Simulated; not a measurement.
# Si4N6Na2, a composed functional: a self-consistent calculation at fixed positions

Program: an electronic-structure code (development build), plane waves with its own PAW datasets. The cell is strained, with displaced atoms. It was generated, and needn't be a real material.

## Input

Lengths are in Å, energies in eV and positions fractional. Keys for the starting density, mixing and convergence are left out.

```yaml
crystal:
  lattice:
    - [4.773599, 2.785225, 0.005115]
    - [4.771389, -2.781423, 0.012916]
    - [-0.00929, 0.006917, -4.91176]
  atoms:
    - { symbol: Si, position: [0.031851, 0.342415, 0.946332] }
    - { symbol: Si, position: [0.027791, 0.63383, 0.544923] }
    - { symbol: Si, position: [0.651169, 0.02527, 0.998539] }
    - { symbol: Si, position: [0.325715, 0.014671, 0.509427] }
    - { symbol: "N", position: [0.058564, 0.368963, 0.61119] }
    - { symbol: "N", position: [0.906403, 0.638161, 0.10362] }
    - { symbol: "N", position: [0.612785, 0.909848, 0.663532] }
    - { symbol: "N", position: [0.388949, 0.069639, 0.086798] }
    - { symbol: "N", position: [0.202268, 0.824008, 0.490562] }
    - { symbol: "N", position: [0.848341, 0.162192, 0.028973] }
    - { symbol: Na, position: [0.345551, 0.631873, 0.992108] }
    - { symbol: Na, position: [0.629041, 0.356656, 0.51323] }
kpoints:
  mp_grid: { grid: [4, 4, 4], shift: [0.0, 0.5, 0.0] }
magnetization:
  spin_polarized: false
scf:
  occupations: { method: fermi_dirac }
  lower_state_search: "off"
hamiltonian:
  pseudopotentials: { kind: paw }
  xc: { exchange: r2scan, correlation: pbe }
basis:
  ecutwfc: 500
```

## Result

- Free energy: -7846.9593 eV per cell, -653.9133 eV per atom (its zero depends on the PAW datasets)
- Energy extrapolated to zero smearing: -7846.9593 eV per cell
- Valence electrons: 64
- k-points at the start of the run: 32
- Spin: not polarised

Electrons near each atom are the smooth valence density's integral over a sphere (radii in Å: Si 1.40, N 1.02, Na 1.40). The spheres may overlap, only waves up to 11 Å⁻¹ are summed, and the values aren't ionic charges.

| Atom | Electrons |
|---|---|
| Si 1 | 5.82 |
| Si 2 | 5.44 |
| Si 3 | 6.70 |
| Si 4 | 6.01 |
| N 5 | 5.66 |
| N 6 | 5.15 |
| N 7 | 5.29 |
| N 8 | 5.40 |
| N 9 | 5.32 |
| N 10 | 5.21 |
| Na 11 | 8.40 |
| Na 12 | 8.37 |

Long-wave Fourier components of the smooth valence density, as the integral over the cell of the density times exp(-iG·r), in electrons:

| h k l | d, Å | Re | Im |
|---|---|---|---|
| 0 0 1 | 4.912 | 1.83 | 3.05 |
| 1 0 0 | 4.810 | -2.63 | -1.33 |
| 0 1 0 | 4.807 | -1.90 | -0.22 |
| 1 1 0 | 4.772 | 2.38 | -0.08 |
| 0 1 -1 | 3.443 | 0.46 | 4.37 |
| 1 0 1 | 3.438 | -0.32 | -3.38 |
| 1 0 -1 | 3.436 | 1.40 | -1.37 |
| 1 1 -1 | 3.429 | -2.36 | 4.08 |
| 0 1 1 | 3.428 | 2.21 | 3.22 |
| 1 1 1 | 3.416 | -1.05 | 0.29 |
| 1 -1 0 | 2.783 | -12.2 | 0.73 |
| 2 1 0 | 2.763 | -8.91 | -3.00 |
| 1 2 0 | 2.761 | -9.62 | -1.85 |
| 0 0 2 | 2.456 | 20.8 | -12.3 |

This state isn't known to be the ground state.
